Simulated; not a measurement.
# PrO2, PBE with spin-orbit coupling: a self-consistent calculation at fixed positions

Program: an electronic-structure code (development build), plane waves with its own PAW datasets. The cell is strained, with displaced atoms. It was generated, and needn't be a real material.

## Input

Lengths are in Å, energies in eV and positions fractional. Keys for the starting density, mixing and convergence are left out.

```yaml
crystal:
  lattice:
    - [0.040121, 2.76109, 2.713121]
    - [2.688508, 0.03694, 2.716302]
    - [2.774141, 2.849904, -0.048693]
  atoms:
    - { symbol: Pr, position: [0.010603, 0.980501, 0.001803], spin: 2, spin_axis: [0.69747, 0.71651, -0.01224] }
    - { symbol: O, position: [0.24836, 0.239835, 0.201517] }
    - { symbol: O, position: [0.760217, 0.671072, 0.742042] }
kpoints:
  mp_grid: { grid: [6, 6, 6], shift: [0.0, 0.5, 0.0] }
magnetization:
  noncollinear: true
  spin_orbit: true
scf:
  occupations: { method: fermi_dirac }
hamiltonian:
  pseudopotentials: { kind: paw_fr }
  xc: pbe
basis:
  ecutwfc: 420
```

## Result

- Free energy: -8080.4878 eV per cell, -2693.4959 eV per atom (its zero depends on the PAW datasets)
- Energy extrapolated to zero smearing: -8080.4167 eV per cell
- Valence electrons: 25
- k-points at the start of the run: 216
- Spin: spinor wavefunctions
- Total spin moment of the cell: about (0.0, 0.8, -0.1) μB

Electrons near each atom are the smooth valence density's integral over a sphere (radii in Å: Pr 1.40, O 0.95). The spheres may overlap, only waves up to 11 Å⁻¹ are summed, and the values aren't ionic charges. The spin moments are the program's own, under a smooth weight round each atom that overlaps its neighbours', so an atom can show some of a neighbour's spin and they needn't add up to the total.

| Atom | Electrons | Spin moment (x, y, z), μB |
|---|---|---|
| Pr 1 | 10.55 | -0.01, 0.92, -0.11 |
| O 2 | 5.66 | 0.00, -0.05, 0.01 |
| O 3 | 5.66 | 0.00, -0.05, 0.01 |

Long-wave Fourier components of the smooth valence density, as its integral over the cell times exp(-iG·r), in electrons:

| h k l | d, Å | Re | Im |
|---|---|---|---|
| 0 0 1 | 3.255 | 7.43 | 0.15 |
| 1 1 1 | 3.180 | 6.47 | 0.48 |
| 0 1 0 | 3.123 | 3.94 | 0.17 |
| 1 0 0 | 3.119 | 6.23 | -0.40 |
| 1 0 1 | 2.784 | -3.45 | -1.67 |
| 1 1 0 | 2.738 | -3.27 | -1.84 |
| 0 1 1 | 2.709 | -2.80 | -3.20 |
| 1 1 2 | 1.987 | 7.19 | 3.48 |
| 0 1 -1 | 1.970 | 7.74 | 0.87 |
| 1 0 -1 | 1.942 | 7.74 | -1.28 |
| 2 1 1 | 1.935 | 7.37 | 2.21 |
| 1 2 1 | 1.911 | 6.11 | 3.89 |
| 1 -1 0 | 1.899 | 7.08 | -2.00 |
| 1 0 2 | 1.705 | -0.08 | -0.54 |

This state isn't known to be the ground state. An open f shell has many self-consistent states, and a run often ends in a higher one.
